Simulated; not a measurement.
# Ag4N4Mn12, r2SCAN: a self-consistent calculation at fixed positions

Program: an electronic-structure code (development build), plane waves with its own PAW datasets. The cell is disordered. It was generated, and needn't be a real material.

## Input

Lengths are in Å, energies in eV and positions fractional. Keys for the starting density, mixing and convergence are left out.

```yaml
crystal:
  lattice:
    - [6.317465, 0.53866, -1.176731]
    - [0.022161, 6.686742, 0.38363]
    - [0.090904, -0.001553, 6.529005]
  atoms:
    - { symbol: Ag, position: [0.189782, 0.094349, 0.171622] }
    - { symbol: Ag, position: [0.740448, 0.043112, 0.41801] }
    - { symbol: Ag, position: [0.297712, 0.5594, 0.569865] }
    - { symbol: Ag, position: [0.13931, 0.923151, 0.528873] }
    - { symbol: "N", position: [0.437918, 0.704802, 0.838377] }
    - { symbol: "N", position: [0.544213, 0.82965, 0.649485] }
    - { symbol: "N", position: [0.670901, 0.358439, 0.659026] }
    - { symbol: "N", position: [0.126539, 0.44734, 0.088764] }
    - { symbol: Mn, position: [0.206119, 0.74358, 0.027928] }
    - { symbol: Mn, position: [0.454838, 0.387443, 0.290553] }
    - { symbol: Mn, position: [0.987163, 0.288953, 0.835313] }
    - { symbol: Mn, position: [0.892424, 0.937765, 0.801012] }
    - { symbol: Mn, position: [0.434899, 0.154351, 0.603199] }
    - { symbol: Mn, position: [0.884649, 0.650627, 0.463638] }
    - { symbol: Mn, position: [0.371885, 0.346883, 0.910551] }
    - { symbol: Mn, position: [0.500205, 0.758161, 0.33267] }
    - { symbol: Mn, position: [0.042591, 0.296284, 0.460502] }
    - { symbol: Mn, position: [0.753575, 0.602681, 0.840409] }
    - { symbol: Mn, position: [0.776311, 0.308409, 0.127588] }
    - { symbol: Mn, position: [0.556247, 0.006171, 0.042652] }
kpoints:
  mp_grid: { grid: [3, 3, 3], shift: [0.0, 0.0, 0.0] }
magnetization:
  spin_polarized: false
scf:
  occupations: { method: fermi_dirac, width: 0.1089 }
  lower_state_search: "off"
hamiltonian:
  pseudopotentials: { kind: paw }
  xc: r2scan
basis:
  ecutwfc: 500
```

## Result

- Free energy: -78771.9894 eV per cell, -3938.5995 eV per atom (its zero depends on the PAW datasets)
- Energy extrapolated to zero smearing: -78771.3525 eV per cell
- Valence electrons: 276
- k-points at the start of the run: 14
- Spin: not polarised

Electrons near each atom are the smooth valence density's integral over a sphere (radii in Å: Ag 1.40, N 1.02, Mn 1.40). The spheres may overlap, only waves up to 11 Å⁻¹ are summed, and the values aren't ionic charges.

| Atom | Electrons |
|---|---|
| Ag 1 | 18.32 |
| Ag 2 | 18.43 |
| Ag 3 | 18.49 |
| Ag 4 | 18.43 |
| N 5 | 4.72 |
| N 6 | 4.70 |
| N 7 | 4.56 |
| N 8 | 4.64 |
| Mn 9 | 14.42 |
| Mn 10 | 14.50 |
| Mn 11 | 14.70 |
| Mn 12 | 14.40 |
| Mn 13 | 14.60 |
| Mn 14 | 14.27 |
| Mn 15 | 14.57 |
| Mn 16 | 14.60 |
| Mn 17 | 14.56 |
| Mn 18 | 14.58 |
| Mn 19 | 14.45 |
| Mn 20 | 14.30 |

Long-wave Fourier components of the smooth valence density, as the integral over the cell of the density times exp(-iG·r), in electrons:

| h k l | d, Å | Re | Im |
|---|---|---|---|
| 0 1 0 | 6.661 | 8.78 | -16.0 |
| 0 0 1 | 6.420 | -19.5 | 0.09 |
| 1 0 0 | 6.332 | -3.90 | -13.4 |
| 1 0 -1 | 4.960 | 1.21 | -11.3 |
| 1 1 0 | 4.803 | 6.05 | 1.36 |
| 0 1 1 | 4.796 | -15.7 | -23.0 |
| 0 1 -1 | 4.466 | 5.55 | -1.61 |
| 1 -1 0 | 4.402 | 6.00 | 10.9 |
| 1 0 1 | 4.161 | -11.0 | 14.4 |
| 1 1 -1 | 4.004 | 8.88 | -5.63 |
| 1 -1 -1 | 3.953 | -11.7 | -18.7 |
| 1 1 1 | 3.705 | -11.1 | -15.6 |
| 1 -1 1 | 3.376 | -6.15 | 4.99 |
| 0 2 0 | 3.331 | -5.35 | 4.84 |

This state isn't known to be the ground state. Spin polarisation was switched off, and a magnetic state may lie much lower.
